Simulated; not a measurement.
# O4K2F2S2, HSE06: a self-consistent calculation at fixed positions

Program: an electronic-structure code (development build), plane waves with its own PAW datasets. The cell is strained, with displaced atoms. It was generated, and needn't be a real material.

## Input

Lengths are in Å, energies in eV and positions fractional. Keys for the starting density, mixing and convergence are left out.

```yaml
crystal:
  lattice:
    - [6.998486, -0.144959, 0.049668]
    - [-0.117912, 5.642526, 0.196474]
    - [-1.394292, 0.183466, 4.46915]
  atoms:
    - { symbol: O, position: [0.697532, 0.03053, 0.343381] }
    - { symbol: O, position: [0.308143, 0.519941, 0.673644] }
    - { symbol: O, position: [0.30256, 0.969913, 0.655301] }
    - { symbol: O, position: [0.677467, 0.47126, 0.334445] }
    - { symbol: K, position: [0.287644, 0.247532, 0.135442] }
    - { symbol: K, position: [0.705814, 0.742041, 0.850866] }
    - { symbol: F, position: [0.880998, 0.242698, 0.791335] }
    - { symbol: F, position: [0.113855, 0.749533, 0.216433] }
    - { symbol: S, position: [0.829229, 0.253236, 0.417625] }
    - { symbol: S, position: [0.171933, 0.750132, 0.580682] }
kpoints:
  mp_grid: { grid: [2, 2, 3], shift: [0, 0, 0] }
magnetization:
  spin_polarized: false
scf:
  occupations: { method: fermi_dirac }
hamiltonian:
  pseudopotentials: { kind: paw }
  xc: hse06
basis:
  ecutwfc: 420
```

## Result

The hybrid ran on the mesh above. Its free energy and density were then corrected to a 3×3×4 mesh, by adding the change that a PBE run showed between the two meshes.

- Free energy: -8768.6528 eV per cell, -876.8653 eV per atom (its zero depends on the PAW datasets)
- Valence electrons: 68
- k-points at the start of the run: 8
- Spin: not polarised

Electrons near each atom are the smooth valence density's integral over a sphere (radii in Å: O 0.95, K 1.40, F 0.96, S 1.32). The spheres may overlap, only waves up to 11 Å⁻¹ are summed, and the values aren't ionic charges.

| Atom | Electrons |
|---|---|
| O 1 | 5.84 |
| O 2 | 5.77 |
| O 3 | 5.87 |
| O 4 | 5.75 |
| K 5 | 7.83 |
| K 6 | 7.82 |
| F 7 | 6.79 |
| F 8 | 6.81 |
| S 9 | 7.24 |
| S 10 | 7.52 |

Long-wave Fourier components of the smooth valence density, as its integral over the cell times exp(-iG·r), in electrons:

| h k l | d, Å | Re | Im |
|---|---|---|---|
| 1 0 0 | 6.695 | 2.22 | -0.13 |
| 0 1 0 | 5.629 | -0.20 | -0.33 |
| 0 0 1 | 4.471 | -6.59 | 0.39 |
| 1 -1 0 | 4.350 | -4.31 | -0.10 |
| 1 0 -1 | 4.344 | -1.28 | -0.15 |
| 1 1 0 | 4.268 | 6.36 | 0.03 |
| 0 1 1 | 3.626 | -4.33 | -0.71 |
| 1 -1 -1 | 3.580 | 21.9 | -0.03 |
| 0 1 -1 | 3.388 | 2.58 | -0.35 |
| 2 0 0 | 3.347 | -25.3 | -0.94 |
| 1 1 -1 | 3.313 | -20.3 | 0.00 |
| 1 0 1 | 3.303 | 3.37 | -0.35 |
| 2 0 -1 | 3.153 | 18.9 | 1.63 |
| 1 1 1 | 2.902 | 0.27 | -0.57 |

This state isn't known to be the ground state.
